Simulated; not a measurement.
# N2H8F2, PBE: a self-consistent calculation at fixed positions

Program: an electronic-structure code (development build), plane waves with its own PAW datasets. The cell is strained, with displaced atoms. It was generated, and needn't be a real material.

## Input

Lengths are in Å, energies in eV and positions fractional. Keys for the starting density, mixing and convergence are left out.

```yaml
crystal:
  lattice:
    - [4.628591, 0.093424, 0.033997]
    - [-2.233388, 3.867695, 0.002091]
    - [0.054857, 0.035568, 6.975732]
  atoms:
    - { symbol: "N", position: [0.349781, 0.700469, 0.36111] }
    - { symbol: "N", position: [0.666979, 0.340238, 0.868505] }
    - { symbol: H, position: [0.337599, 0.65781, 0.23272] }
    - { symbol: H, position: [0.656786, 0.318235, 0.73061] }
    - { symbol: H, position: [0.488539, 0.565901, 0.409186] }
    - { symbol: H, position: [0.903696, 0.439245, 0.918529] }
    - { symbol: H, position: [0.463099, 0.911306, 0.413658] }
    - { symbol: H, position: [0.571286, 0.468065, 0.917666] }
    - { symbol: H, position: [0.090744, 0.55604, 0.419398] }
    - { symbol: H, position: [0.536149, 0.062666, 0.921548] }
    - { symbol: F, position: [0.318065, 0.643999, 0.997482] }
    - { symbol: F, position: [0.622782, 0.29532, 0.504595] }
kpoints:
  mp_grid: { grid: [5, 5, 3], shift: [0.5, 0.5, 0.5] }
magnetization:
  spin_polarized: false
scf:
  occupations: { method: fermi_dirac }
  lower_state_search: "off"
hamiltonian:
  pseudopotentials: { kind: paw }
  xc: pbe
basis:
  ecutwfc: 420
```

## Result

- Free energy: -2515.2079 eV per cell, -209.6007 eV per atom (its zero depends on the PAW datasets)
- Energy extrapolated to zero smearing: -2515.2079 eV per cell
- Valence electrons: 32
- k-points at the start of the run: 38
- Spin: not polarised

Electrons near each atom are the smooth valence density's integral over a sphere (radii in Å: N 1.02, H 0.66, F 0.96). The spheres may overlap, only waves up to 11 Å⁻¹ are summed, and the values aren't ionic charges.

| Atom | Electrons |
|---|---|
| N 1 | 5.75 |
| N 2 | 5.74 |
| H 3 | 1.19 |
| H 4 | 1.07 |
| H 5 | 0.77 |
| H 6 | 0.92 |
| H 7 | 1.19 |
| H 8 | 1.12 |
| H 9 | 0.77 |
| H 10 | 0.74 |
| F 11 | 6.69 |
| F 12 | 6.69 |

Long-wave Fourier components of the smooth valence density, as its integral over the cell times exp(-iG·r), in electrons:

| h k l | d, Å | Re | Im |
|---|---|---|---|
| 0 0 1 | 6.975 | 0.22 | 0.11 |
| 1 0 0 | 4.054 | -13.8 | -0.91 |
| 1 -1 0 | 3.912 | -12.1 | -0.27 |
| 0 1 0 | 3.912 | -11.0 | -0.50 |
| 1 0 1 | 3.533 | -4.60 | -4.10 |
| 0 0 2 | 3.487 | 11.6 | 10.4 |
| 1 0 -1 | 3.478 | 8.51 | -4.56 |
| 0 1 1 | 3.426 | 4.33 | 4.11 |
| 1 -1 1 | 3.424 | 6.81 | 5.51 |
| 1 -1 -1 | 3.401 | -6.32 | 5.05 |
| 0 1 -1 | 3.398 | -9.57 | 5.43 |
| 1 0 2 | 2.668 | -5.33 | -4.90 |
| 1 0 -2 | 2.621 | -5.27 | 3.31 |
| 0 1 2 | 2.616 | -5.11 | -4.52 |

This state isn't known to be the ground state.
